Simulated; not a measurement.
# F, r2SCAN: a self-consistent calculation at fixed positions

Program: an electronic-structure code (development build), plane waves with its own PAW datasets. The system is an isolated atom, molecule or cluster in a periodic box.

## Input

Lengths are in Å, energies in eV and positions fractional. Keys for the starting density, mixing and convergence are left out.

```yaml
crystal:
  lattice:
    - [10.117778, 0.0, 0.0]
    - [0.0, 10.117778, 0.0]
    - [0.0, 0.0, 10.117778]
  atoms:
    - { symbol: F, position: [0.5, 0.5, 0.5], spin: 1.0 }
kpoints:
  mp_grid: { grid: [1, 1, 1], shift: [0.0, 0.0, 0.0] }
magnetization:
  spin_polarized: true
scf:
  occupations: { method: fermi_dirac, width: 0.0156 }
hamiltonian:
  pseudopotentials: { kind: paw }
  xc: r2scan
basis:
  ecutwfc: 500
```

## Result

- Free energy: -805.9769 eV per cell, -805.9769 eV per atom (its zero depends on the PAW datasets)
- Energy extrapolated to zero smearing: -805.9769 eV per cell
- Valence electrons: 7
- k-points at the start of the run: 1 (the crystal's symmetry wasn't imposed)
- Spin: collinear
- Total spin moment of the cell: about 1.0 μB

Electrons near each atom are the smooth valence density's integral over a sphere (radii in Å: F 0.96). The spheres may overlap, only waves up to 11 Å⁻¹ are summed, and the values aren't ionic charges. The spin moments are the program's own, from other spheres that don't overlap.

| Atom | Electrons | Spin moment, μB |
|---|---|---|
| F 1 | 6.26 | 1.00 |

Long-wave Fourier components of the smooth valence density, as its integral over the cell times exp(-iG·r), in electrons:

| h k l | d, Å | Re | Im |
|---|---|---|---|
| 0 0 1 | 10.118 | -6.82 | 0.00 |
| 0 1 0 | 10.118 | -6.82 | 0.00 |
| 1 0 0 | 10.118 | -6.80 | 0.00 |
| 0 1 1 | 7.154 | 6.68 | 0.00 |
| 0 1 -1 | 7.154 | 6.62 | 0.00 |
| 1 0 1 | 7.154 | 6.63 | 0.00 |
| 1 0 -1 | 7.154 | 6.63 | 0.00 |
| 1 1 0 | 7.154 | 6.63 | 0.00 |
| 1 -1 0 | 7.154 | 6.63 | 0.00 |
| 1 1 1 | 5.841 | -6.50 | 0.00 |
| 1 1 -1 | 5.841 | -6.44 | 0.00 |
| 1 -1 1 | 5.841 | -6.44 | 0.00 |
| 1 -1 -1 | 5.841 | -6.50 | 0.00 |
| 0 0 2 | 5.059 | 6.32 | 0.00 |

This state isn't known to be the ground state.
